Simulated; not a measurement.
# Rh3Ge3Gd3, PBE: a self-consistent calculation at fixed positions

Program: an electronic-structure code (development build), plane waves with its own PAW datasets. The cell is a known structure type with other elements put in, then strained and with its atoms displaced. It was generated, and needn't be a real material.

## Input

Lengths are in Å, energies in eV and positions fractional. Keys for the starting density, mixing and convergence are left out.

```yaml
crystal:
  lattice:
    - [6.929811, -0.157484, 0.052586]
    - [-3.601291, 6.589321, -0.261732]
    - [0.027604, -0.142711, 3.895728]
  atoms:
    - { symbol: Rh, position: [0.333361, 0.663565, 0.994603] }
    - { symbol: Rh, position: [0.665403, 0.330557, 0.988207] }
    - { symbol: Rh, position: [0.011986, 0.006334, 0.492374] }
    - { symbol: Ge, position: [0.244662, 0.992996, 0.985713] }
    - { symbol: Ge, position: [0.752964, 0.749749, 0.986318] }
    - { symbol: Ge, position: [0.004563, 0.258638, 0.996411] }
    - { symbol: Gd, position: [0.591324, 0.01852, 0.48763] }
    - { symbol: Gd, position: [0.41664, 0.407893, 0.515318] }
    - { symbol: Gd, position: [0.013871, 0.591331, 0.505849] }
kpoints:
  mp_grid: { grid: [3, 3, 5], shift: [0.0, 0.0, 0.5] }
magnetization:
  spin_polarized: false
scf:
  occupations: { method: fermi_dirac }
  lower_state_search: "off"
hamiltonian:
  pseudopotentials: { kind: paw }
  xc: pbe
basis:
  ecutwfc: 420
```

## Result

- Free energy: -60076.6273 eV per cell, -6675.1808 eV per atom (its zero depends on the PAW datasets)
- Energy extrapolated to zero smearing: -60075.4337 eV per cell
- Valence electrons: 147
- k-points at the start of the run: 23
- Spin: not polarised

Electrons near each atom are the smooth valence density's integral over a sphere (radii in Å: Rh 1.40, Ge 1.40, Gd 1.40). The spheres may overlap, only waves up to 11 Å⁻¹ are summed, and the values aren't ionic charges.

| Atom | Electrons |
|---|---|
| Rh 1 | 16.33 |
| Rh 2 | 16.35 |
| Rh 3 | 16.36 |
| Ge 4 | 13.03 |
| Ge 5 | 12.92 |
| Ge 6 | 12.96 |
| Gd 7 | 15.95 |
| Gd 8 | 15.97 |
| Gd 9 | 15.98 |

Long-wave Fourier components of the smooth valence density, as its integral over the cell times exp(-iG·r), in electrons:

| h k l | d, Å | Re | Im |
|---|---|---|---|
| 0 1 0 | 6.493 | 1.23 | -2.21 |
| 1 -1 0 | 6.222 | 0.14 | -1.83 |
| 1 0 0 | 6.004 | 2.13 | -2.24 |
| 0 0 1 | 3.888 | 7.72 | 3.68 |
| 1 -2 0 | 3.743 | 10.4 | -0.93 |
| 1 1 0 | 3.602 | 12.6 | 4.10 |
| 2 -1 0 | 3.462 | 10.5 | -0.99 |
| 0 1 -1 | 3.447 | -6.08 | 4.61 |
| 1 -1 1 | 3.367 | -2.73 | 2.61 |
| 1 0 -1 | 3.298 | -5.18 | 1.74 |
| 0 2 0 | 3.247 | 9.94 | -1.97 |
| 0 1 1 | 3.234 | -5.79 | -0.40 |
| 1 -1 -1 | 3.231 | -6.01 | 0.16 |
| 1 0 1 | 3.230 | -3.76 | 0.29 |

This state isn't known to be the ground state.
